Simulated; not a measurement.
# IRbCl2, PBE: a self-consistent calculation at fixed positions

Program: an electronic-structure code (development build), plane waves with its own PAW datasets. The cell is a known structure type with other elements put in, then strained and with its atoms displaced. It was generated, and needn't be a real material.

## Input

Lengths are in Å, energies in eV and positions fractional. Keys for the starting density, mixing and convergence are left out.

```yaml
crystal:
  lattice:
    - [5.210682, 0.090449, -0.165518]
    - [1.810135, 5.143872, -0.033315]
    - [1.594729, 1.322518, 4.976137]
  atoms:
    - { symbol: I, position: [0.45454, 0.487018, 0.549599] }
    - { symbol: Rb, position: [0.047089, 0.023394, 0.955318] }
    - { symbol: Cl, position: [0.29624, 0.300382, 0.214392] }
    - { symbol: Cl, position: [0.678198, 0.728945, 0.764242] }
kpoints:
  mp_grid: { grid: [4, 4, 4], shift: [0.0, 0.5, 0.0] }
magnetization:
  spin_polarized: false
scf:
  occupations: { method: fermi_dirac }
  lower_state_search: "off"
hamiltonian:
  pseudopotentials: { kind: paw }
  xc: pbe
basis:
  ecutwfc: 420
```

## Result

- Free energy: -12943.0824 eV per cell, -3235.7706 eV per atom (its zero depends on the PAW datasets)
- Energy extrapolated to zero smearing: -12943.0817 eV per cell
- Valence electrons: 40
- k-points at the start of the run: 32
- Spin: not polarised

Electrons near each atom are the smooth valence density's integral over a sphere (radii in Å: I 1.40, Rb 1.40, Cl 1.28). The spheres may overlap, only waves up to 11 Å⁻¹ are summed, and the values aren't ionic charges.

| Atom | Electrons |
|---|---|
| I 1 | 14.92 |
| Rb 2 | 7.45 |
| Cl 3 | 6.13 |
| Cl 4 | 6.14 |

Long-wave Fourier components of the smooth valence density, as its integral over the cell times exp(-iG·r), in electrons:

| h k l | d, Å | Re | Im |
|---|---|---|---|
| 0 0 1 | 5.018 | -5.12 | 6.08 |
| 0 1 0 | 4.943 | -9.68 | -1.82 |
| 1 0 0 | 4.810 | -10.8 | -5.95 |
| 1 1 0 | 4.080 | 8.64 | 2.10 |
| 0 1 1 | 4.079 | 8.01 | -1.84 |
| 1 1 1 | 3.937 | -2.88 | -1.36 |
| 1 0 1 | 3.829 | 8.44 | -1.72 |
| 1 0 -1 | 3.200 | 19.0 | 3.51 |
| 0 1 -1 | 3.144 | 20.3 | 1.02 |
| 1 -1 0 | 3.040 | 20.8 | 2.61 |
| 1 1 -1 | 2.721 | -8.32 | -7.78 |
| 1 -1 -1 | 2.652 | -2.86 | -5.62 |
| 1 2 1 | 2.647 | 17.0 | 0.06 |
| 1 1 2 | 2.596 | 17.5 | -1.21 |

This state isn't known to be the ground state.
